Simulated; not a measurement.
# Eu2N2, a composed functional: a self-consistent calculation at fixed positions

Program: an electronic-structure code (development build), plane waves with its own PAW datasets. The cell is strained, with displaced atoms. It was generated, and needn't be a real material.

## Input

Lengths are in Å, energies in eV and positions fractional. Keys for the starting density, mixing and convergence are left out.

```yaml
crystal:
  lattice:
    - [-2.517797, 4.963361, 2.517304]
    - [2.526937, -0.012538, 2.55152]
    - [2.559115, 2.524698, -0.044716]
  atoms:
    - { symbol: Eu, position: [0.988929, 0.997948, 0.012895] }
    - { symbol: Eu, position: [0.454082, 0.478609, 0.998316] }
    - { symbol: "N", position: [0.247416, 0.805382, 0.527476] }
    - { symbol: "N", position: [0.74512, 0.256784, 0.489352] }
kpoints:
  mp_grid: { grid: [3, 6, 6], shift: [0.5, 0.5, 0.0] }
magnetization:
  spin_polarized: false
scf:
  occupations: { method: gaussian, width: 0.012 }
  lower_state_search: "off"
hamiltonian:
  pseudopotentials: { kind: paw }
  xc:
    exchange: { pbe: { weight: 1.0, kappa: 0.695, mu: 0.2397 } }
    correlation: pbe
basis:
  ecutwfc: 420
```

## Result

- Free energy: -18332.1543 eV per cell, -4583.0386 eV per atom (its zero depends on the PAW datasets)
- Energy extrapolated to zero smearing: -18332.1529 eV per cell
- Valence electrons: 44
- k-points at the start of the run: 54
- Spin: not polarised

Electrons near each atom are the smooth valence density's integral over a sphere (radii in Å: Eu 1.40, N 1.02). The spheres may overlap, only waves up to 11 Å⁻¹ are summed, and the values aren't ionic charges.

| Atom | Electrons |
|---|---|
| Eu 1 | 14.82 |
| Eu 2 | 14.89 |
| N 3 | 4.82 |
| N 4 | 4.66 |

Long-wave Fourier components of the smooth valence density, as its integral over the cell times exp(-iG·r), in electrons:

| h k l | d, Å | Re | Im |
|---|---|---|---|
| 1 0 0 | 5.803 | 0.48 | -3.04 |
| 0 1 0 | 3.091 | 1.19 | -1.41 |
| 1 0 1 | 3.067 | 1.36 | -3.03 |
| 0 1 1 | 3.059 | -1.83 | -1.61 |
| 0 0 1 | 2.978 | 12.2 | -0.30 |
| 1 -1 0 | 2.928 | 12.1 | 0.50 |
| 1 1 1 | 2.909 | 11.5 | 5.41 |
| 2 0 0 | 2.902 | 10.3 | 6.07 |
| 1 1 0 | 2.565 | 21.5 | 2.96 |
| 1 -1 -1 | 2.540 | 21.6 | 3.83 |
| 2 0 1 | 2.506 | 20.4 | 4.79 |
| 1 0 -1 | 2.367 | -0.39 | -0.96 |
| 2 -1 0 | 2.306 | -0.05 | -2.33 |
| 2 1 1 | 2.301 | 3.21 | -4.51 |

This state isn't known to be the ground state.
